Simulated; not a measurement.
# Cl12Ru4, PBE: a self-consistent calculation at fixed positions

Program: an electronic-structure code (development build), plane waves with its own PAW datasets. The cell is a crystal's, with a point defect. It was generated, and needn't be a real material.

## Input

Lengths are in Å, energies in eV and positions fractional. Keys for the starting density, mixing and convergence are left out.

```yaml
crystal:
  lattice:
    - [10.430814, 0.053929, -0.017098]
    - [0.028729, 5.603227, -0.01584]
    - [-0.009872, -0.017167, 5.977418]
  atoms:
    - { symbol: Cl, position: [0.622526, 0.257901, 0.57313] }
    - { symbol: Cl, position: [0.906007, 0.239484, 0.6496] }
    - { symbol: Cl, position: [0.104009, 0.799651, 0.371041] }
    - { symbol: Cl, position: [0.401969, 0.836922, 0.410258] }
    - { symbol: Cl, position: [0.216412, 0.962871, 0.251312] }
    - { symbol: Ru, position: [0.212003, 0.485236, 0.274075] }
    - { symbol: Ru, position: [0.739073, 0.019824, 0.741518] }
    - { symbol: Ru, position: [0.7416, 0.491771, 0.7555] }
    - { symbol: Cl, position: [0.40462, 0.175048, 0.151328] }
    - { symbol: Cl, position: [0.080559, 0.236659, 0.097969] }
    - { symbol: Ru, position: [0.909926, 0.765627, 0.923771] }
    - { symbol: Cl, position: [0.603308, 0.755328, 0.854325] }
    - { symbol: Cl, position: [0.241398, 0.205595, 0.592194] }
    - { symbol: Cl, position: [0.756911, 0.802681, 0.459762] }
    - { symbol: Cl, position: [0.244008, 0.741015, 0.988446] }
    - { symbol: Cl, position: [0.746875, 0.236684, 0.082577] }
kpoints:
  mp_grid: { grid: [2, 3, 3], shift: [0.5, 0.0, 0.0] }
magnetization:
  spin_polarized: false
scf:
  occupations: { method: fermi_dirac }
  lower_state_search: "off"
hamiltonian:
  pseudopotentials: { kind: paw }
  xc: pbe
basis:
  ecutwfc: 420
```

## Result

- Free energy: -36455.2950 eV per cell, -2278.4559 eV per atom (its zero depends on the PAW datasets)
- Energy extrapolated to zero smearing: -36455.0269 eV per cell
- Valence electrons: 148
- k-points at the start of the run: 9
- Spin: not polarised

Electrons near each atom are the smooth valence density's integral over a sphere (radii in Å: Cl 1.28, Ru 1.40). The spheres may overlap, only waves up to 11 Å⁻¹ are summed, and the values aren't ionic charges.

| Atom | Electrons |
|---|---|
| Cl 1 | 6.69 |
| Cl 2 | 6.42 |
| Cl 3 | 7.14 |
| Cl 4 | 6.22 |
| Cl 5 | 7.47 |
| Ru 6 | 15.37 |
| Ru 7 | 16.24 |
| Ru 8 | 15.73 |
| Cl 9 | 6.21 |
| Cl 10 | 6.36 |
| Ru 11 | 14.79 |
| Cl 12 | 6.55 |
| Cl 13 | 6.20 |
| Cl 14 | 6.46 |
| Cl 15 | 6.45 |
| Cl 16 | 6.25 |

Long-wave Fourier components of the smooth valence density, as the integral over the cell of the density times exp(-iG·r), in electrons:

| h k l | d, Å | Re | Im |
|---|---|---|---|
| 1 0 0 | 10.430 | 12.2 | 14.9 |
| 0 0 1 | 5.977 | 4.36 | 10.4 |
| 0 1 0 | 5.603 | 4.69 | 4.57 |
| 2 0 0 | 5.215 | -47.4 | -5.27 |
| 1 0 -1 | 5.193 | 64.4 | 6.22 |
| 1 0 1 | 5.179 | -45.6 | 2.81 |
| 1 1 0 | 4.957 | -3.78 | 10.9 |
| 1 -1 0 | 4.915 | -2.81 | -0.56 |
| 0 1 -1 | 4.099 | -1.11 | 4.06 |
| 0 1 1 | 4.076 | -3.31 | 11.7 |
| 2 0 -1 | 3.936 | 12.9 | 15.4 |
| 2 0 1 | 3.923 | -0.06 | -0.84 |
| 2 1 0 | 3.837 | -0.78 | 11.9 |
| 1 1 -1 | 3.828 | -7.52 | 3.41 |

This state isn't known to be the ground state.
